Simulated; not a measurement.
# NdS2K, a composed functional: a self-consistent calculation at fixed positions

Program: an electronic-structure code (development build), plane waves with its own PAW datasets. The cell is a known structure type with other elements put in, at an estimated volume. It was generated, and needn't be a real material.

## Input

Lengths are in Å, energies in eV and positions fractional. Keys for the starting density, mixing and convergence are left out.

```yaml
crystal:
  lattice:
    - [2.03118949, 3.51812263, 0.0]
    - [-2.03118949, 3.51812263, 0.0]
    - [-2.03118949, 1.1727045, 7.51234832]
  atoms:
    - { symbol: Nd, position: [0.5, 0.0, 0.5] }
    - { symbol: S, position: [0.2319, 0.5362, 0.6957] }
    - { symbol: S, position: [0.7681, 0.4638, 0.3043] }
    - { symbol: K, position: [0.0, 0.0, 0.0] }
kpoints:
  mp_grid: { grid: [5, 5, 3], shift: [0.0, 0.0, 0.5] }
magnetization:
  spin_polarized: false
scf:
  occupations: { method: fermi_dirac }
  lower_state_search: "off"
hamiltonian:
  pseudopotentials: { kind: paw }
  xc: { exchange: { rpbe: 0.84, b88: 0.16 }, correlation: pbe }
basis:
  ecutwfc: 420
```

## Result

- Free energy: -10702.4899 eV per cell, -2675.6225 eV per atom (its zero depends on the PAW datasets)
- Energy extrapolated to zero smearing: -10702.1892 eV per cell
- Valence electrons: 35
- k-points at the start of the run: 24
- Spin: not polarised

Electrons near each atom are the smooth valence density's integral over a sphere (radii in Å: Nd 1.40, S 1.32, K 1.40). The spheres may overlap, only waves up to 11 Å⁻¹ are summed, and the values aren't ionic charges.

| Atom | Electrons |
|---|---|
| Nd 1 | 11.57 |
| S 2 | 5.41 |
| S 3 | 5.41 |
| K 4 | 7.84 |

Long-wave Fourier components of the smooth valence density, as its integral over the cell times exp(-iG·r), in electrons:

| h k l | d, Å | Re | Im |
|---|---|---|---|
| 0 0 1 | 7.512 | -7.78 | 0.00 |
| 0 0 2 | 3.756 | 8.51 | 0.00 |
| 1 1 0 | 3.476 | -1.20 | 0.00 |
| 0 1 1 | 3.476 | -1.20 | 0.00 |
| 1 0 0 | 3.476 | -1.20 | 0.00 |
| 1 1 1 | 3.358 | 6.73 | 0.00 |
| 0 1 0 | 3.358 | 6.73 | 0.00 |
| 1 0 -1 | 3.358 | 6.73 | 0.00 |
| 1 1 -1 | 2.984 | 16.4 | 0.00 |
| 0 1 2 | 2.984 | 16.4 | 0.00 |
| 1 0 1 | 2.984 | 16.4 | 0.00 |
| 1 1 2 | 2.773 | 1.26 | 0.00 |
| 0 1 -1 | 2.773 | 1.26 | 0.00 |
| 1 0 -2 | 2.773 | 1.26 | 0.00 |

This state isn't known to be the ground state.
